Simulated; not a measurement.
# Pd2Ru2Se10K2, r2SCAN: a self-consistent calculation at fixed positions

Program: an electronic-structure code (development build), plane waves with its own PAW datasets. The cell is a known structure type with other elements put in, at an estimated volume. It was generated, and needn't be a real material.

## Input

Lengths are in Å, energies in eV and positions fractional. Keys for the starting density, mixing and convergence are left out.

```yaml
crystal:
  lattice:
    - [6.113673, 0.0, 0.0]
    - [0.0, 7.230948, 0.0]
    - [-1.895428, 0.0, 8.613732]
  atoms:
    - { symbol: Pd, position: [0.5, 0.0, 0.5] }
    - { symbol: Pd, position: [0.5, 0.5, 0.5] }
    - { symbol: Ru, position: [0.1188, 0.25, 0.6075] }
    - { symbol: Ru, position: [0.8812, 0.75, 0.3925] }
    - { symbol: Se, position: [0.72847, 0.25, 0.63669] }
    - { symbol: Se, position: [0.27153, 0.75, 0.36331] }
    - { symbol: Se, position: [0.7201, 0.25, 0.89906] }
    - { symbol: Se, position: [0.2799, 0.75, 0.10094] }
    - { symbol: Se, position: [0.0389, 0.75, 0.66621] }
    - { symbol: Se, position: [0.9611, 0.25, 0.33379] }
    - { symbol: Se, position: [0.31551, 0.98614, 0.71983] }
    - { symbol: Se, position: [0.68449, 0.48614, 0.28017] }
    - { symbol: Se, position: [0.68449, 0.01386, 0.28017] }
    - { symbol: Se, position: [0.31551, 0.51386, 0.71983] }
    - { symbol: K, position: [0.2612, 0.25, 0.0455] }
    - { symbol: K, position: [0.7388, 0.75, 0.9545] }
kpoints:
  mp_grid: { grid: [3, 3, 2], shift: [0.5, 0.5, 0.0] }
magnetization:
  spin_polarized: false
scf:
  occupations: { method: fermi_dirac }
  lower_state_search: "off"
hamiltonian:
  pseudopotentials: { kind: paw }
  xc: r2scan
basis:
  ecutwfc: 500
```

## Result

- Free energy: -83623.4307 eV per cell, -5226.4644 eV per atom (its zero depends on the PAW datasets)
- Energy extrapolated to zero smearing: -83623.2514 eV per cell
- Valence electrons: 246
- k-points at the start of the run: 8
- Spin: not polarised

Electrons near each atom are the smooth valence density's integral over a sphere (radii in Å: Pd 1.40, Ru 1.40, Se 1.40, K 1.40). The spheres may overlap, only waves up to 11 Å⁻¹ are summed, and the values aren't ionic charges.

| Atom | Electrons |
|---|---|
| Pd 1 | 17.48 |
| Pd 2 | 17.48 |
| Ru 3 | 15.32 |
| Ru 4 | 15.32 |
| Se 5 | 15.26 |
| Se 6 | 15.26 |
| Se 7 | 15.03 |
| Se 8 | 15.03 |
| Se 9 | 15.20 |
| Se 10 | 15.20 |
| Se 11 | 15.24 |
| Se 12 | 15.24 |
| Se 13 | 15.24 |
| Se 14 | 15.24 |
| K 15 | 7.82 |
| K 16 | 7.82 |

Long-wave Fourier components of the smooth valence density, as its integral over the cell times exp(-iG·r), in electrons:

| h k l | d, Å | Re | Im |
|---|---|---|---|
| 0 0 1 | 8.614 | -63.4 | 0.00 |
| 1 0 0 | 5.971 | -16.9 | 0.00 |
| 0 1 1 | 5.538 | 21.9 | 0.00 |
| 0 1 -1 | 5.538 | -21.9 | 0.00 |
| 1 0 -1 | 5.491 | -22.8 | 0.00 |
| 1 1 0 | 4.604 | 32.5 | 0.00 |
| 1 -1 0 | 4.604 | -32.5 | 0.00 |
| 1 0 1 | 4.477 | 28.1 | 0.00 |
| 1 1 -1 | 4.373 | 14.6 | 0.00 |
| 1 -1 -1 | 4.373 | -14.6 | 0.00 |
| 0 0 2 | 4.307 | -11.8 | 0.00 |
| 1 0 -2 | 3.915 | 24.7 | 0.00 |
| 1 1 1 | 3.807 | -12.5 | 0.00 |
| 1 -1 1 | 3.807 | 12.5 | 0.00 |

This state isn't known to be the ground state.
